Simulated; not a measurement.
# RhO3F, PBE: a self-consistent calculation at fixed positions

Program: an electronic-structure code (development build), plane waves with its own PAW datasets. The system is an isolated atom, molecule or cluster in a periodic box.

## Input

Lengths are in Å, energies in eV and positions fractional. Keys for the starting density, mixing and convergence are left out.

```yaml
crystal:
  lattice:
    - [9.770974, 0.0, 0.0]
    - [0.0, 9.770974, 0.0]
    - [0.0, 0.0, 9.770974]
  atoms:
    - { symbol: Rh, position: [0.5, 0.5, 0.5], spin: 1 }
    - { symbol: O, position: [0.614219688, 0.614219688, 0.614219688] }
    - { symbol: O, position: [0.614219688, 0.385780312, 0.385780312] }
    - { symbol: O, position: [0.385780312, 0.614219688, 0.385780312] }
    - { symbol: F, position: [0.392707386, 0.392707386, 0.607292614] }
kpoints:
  mp_grid: { grid: [1, 1, 1], shift: [0.0, 0.0, 0.0] }
magnetization:
  spin_polarized: true
scf:
  occupations: { method: fermi_dirac }
hamiltonian:
  pseudopotentials: { kind: paw }
  xc: pbe
basis:
  ecutwfc: 420
```

## Result

- Free energy: -8902.7568 eV per cell, -1780.5514 eV per atom (its zero depends on the PAW datasets)
- Energy extrapolated to zero smearing: -8902.7468 eV per cell
- Valence electrons: 42
- k-points at the start of the run: 1
- Spin: collinear
- Total spin moment of the cell: about 2.0 μB

Electrons near each atom are the smooth valence density's integral over a sphere (radii in Å: Rh 1.40, O 0.95, F 0.96). The spheres may overlap, only waves up to 11 Å⁻¹ are summed, and the values aren't ionic charges. The spin moments are the program's own, from other spheres that don't overlap.

| Atom | Electrons | Spin moment, μB |
|---|---|---|
| Rh 1 | 16.55 | 0.40 |
| O 2 | 5.31 | 0.42 |
| O 3 | 5.31 | 0.42 |
| O 4 | 5.31 | 0.42 |
| F 5 | 6.66 | 0.02 |

Long-wave Fourier components of the smooth valence density, as its integral over the cell times exp(-iG·r), in electrons:

| h k l | d, Å | Re | Im |
|---|---|---|---|
| 0 0 1 | 9.771 | -34.4 | 0.42 |
| 0 1 0 | 9.771 | -34.4 | -0.42 |
| 1 0 0 | 9.771 | -34.4 | -0.42 |
| 0 1 1 | 6.909 | 28.9 | 0.00 |
| 0 1 -1 | 6.909 | 28.6 | 0.87 |
| 1 0 1 | 6.909 | 28.9 | 0.00 |
| 1 0 -1 | 6.909 | 28.6 | 0.87 |
| 1 1 0 | 6.909 | 28.6 | 0.87 |
| 1 -1 0 | 6.909 | 28.9 | 0.00 |
| 1 1 1 | 5.641 | -24.6 | -6.74 |
| 1 1 -1 | 5.641 | -23.8 | 5.07 |
| 1 -1 1 | 5.641 | -24.6 | 6.74 |
| 1 -1 -1 | 5.641 | -24.6 | -6.74 |
| 0 0 2 | 4.886 | 17.2 | -0.93 |

This state isn't known to be the ground state.
